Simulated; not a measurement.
# NiF11PdZr2, a composed functional: a self-consistent calculation at fixed positions

Program: an electronic-structure code (development build), plane waves with its own PAW datasets. The cell is a known structure type with other elements put in, at an estimated volume. It was generated, and needn't be a real material.

## Input

Lengths are in Å, energies in eV and positions fractional. Keys for the starting density, mixing and convergence are left out.

```yaml
crystal:
  lattice:
    - [4.573489, 3.419234, 0.0]
    - [4.573489, -3.419234, 0.0]
    - [3.312759, 0.0, -6.874202]
  atoms:
    - { symbol: Ni, position: [0.0, 0.0, 0.0] }
    - { symbol: F, position: [0.233, 0.8, 0.6902] }
    - { symbol: F, position: [0.2, 0.767, 0.3098] }
    - { symbol: F, position: [0.767, 0.2, 0.3098] }
    - { symbol: F, position: [0.8, 0.233, 0.6902] }
    - { symbol: Pd, position: [0.0, 0.0, 0.5] }
    - { symbol: F, position: [0.2777, 0.2777, 0.8882] }
    - { symbol: F, position: [0.7223, 0.7223, 0.1118] }
    - { symbol: F, position: [0.3369, 0.6631, 0.0] }
    - { symbol: F, position: [0.6631, 0.3369, 0.0] }
    - { symbol: Zr, position: [0.5068, 0.5068, 0.7637] }
    - { symbol: Zr, position: [0.4932, 0.4932, 0.2363] }
    - { symbol: F, position: [0.2556, 0.2556, 0.3457] }
    - { symbol: F, position: [0.7444, 0.7444, 0.6543] }
    - { symbol: F, position: [0.5, 0.5, 0.5] }
kpoints:
  mp_grid: { grid: [4, 4, 3], shift: [0.0, 0.0, 0.0] }
magnetization:
  spin_polarized: false
scf:
  occupations: { method: fermi_dirac }
  lower_state_search: "off"
hamiltonian:
  pseudopotentials: { kind: paw }
  xc:
    exchange: { pbe: { weight: 1.0, kappa: 0.497, mu: 0.1679 } }
    correlation: lda
basis:
  ecutwfc: 420
```

## Result

- Free energy: -30142.2086 eV per cell, -2009.4806 eV per atom (its zero depends on the PAW datasets)
- Energy extrapolated to zero smearing: -30141.9514 eV per cell
- Valence electrons: 137
- k-points at the start of the run: 17
- Spin: not polarised

Electrons near each atom are the smooth valence density's integral over a sphere (radii in Å: Ni 1.38, F 0.96, Pd 1.40, Zr 1.40). The spheres may overlap, only waves up to 11 Å⁻¹ are summed, and the values aren't ionic charges.

| Atom | Electrons |
|---|---|
| Ni 1 | 16.77 |
| F 2 | 6.75 |
| F 3 | 6.75 |
| F 4 | 6.75 |
| F 5 | 6.75 |
| Pd 6 | 17.13 |
| F 7 | 6.76 |
| F 8 | 6.76 |
| F 9 | 6.79 |
| F 10 | 6.79 |
| Zr 11 | 10.78 |
| Zr 12 | 10.78 |
| F 13 | 6.77 |
| F 14 | 6.77 |
| F 15 | 6.81 |

Long-wave Fourier components of the smooth valence density, as its integral over the cell times exp(-iG·r), in electrons:

| h k l | d, Å | Re | Im |
|---|---|---|---|
| 0 0 1 | 6.874 | 1.69 | 0.00 |
| 0 1 0 | 5.262 | 3.00 | 0.00 |
| 1 0 0 | 5.262 | 3.00 | 0.00 |
| 0 1 1 | 4.883 | -6.79 | 0.00 |
| 1 0 1 | 4.883 | -6.79 | 0.00 |
| 1 1 1 | 4.498 | 1.91 | 0.00 |
| 1 1 0 | 4.120 | 63.1 | 0.00 |
| 0 1 -1 | 3.711 | -0.75 | 0.00 |
| 1 0 -1 | 3.711 | -0.75 | 0.00 |
| 1 1 2 | 3.487 | 9.24 | 0.00 |
| 0 0 2 | 3.437 | 12.0 | 0.00 |
| 1 -1 0 | 3.419 | 42.5 | 0.00 |
| 0 1 2 | 3.331 | 45.4 | 0.00 |
| 1 0 2 | 3.331 | 45.4 | 0.00 |

This state isn't known to be the ground state.
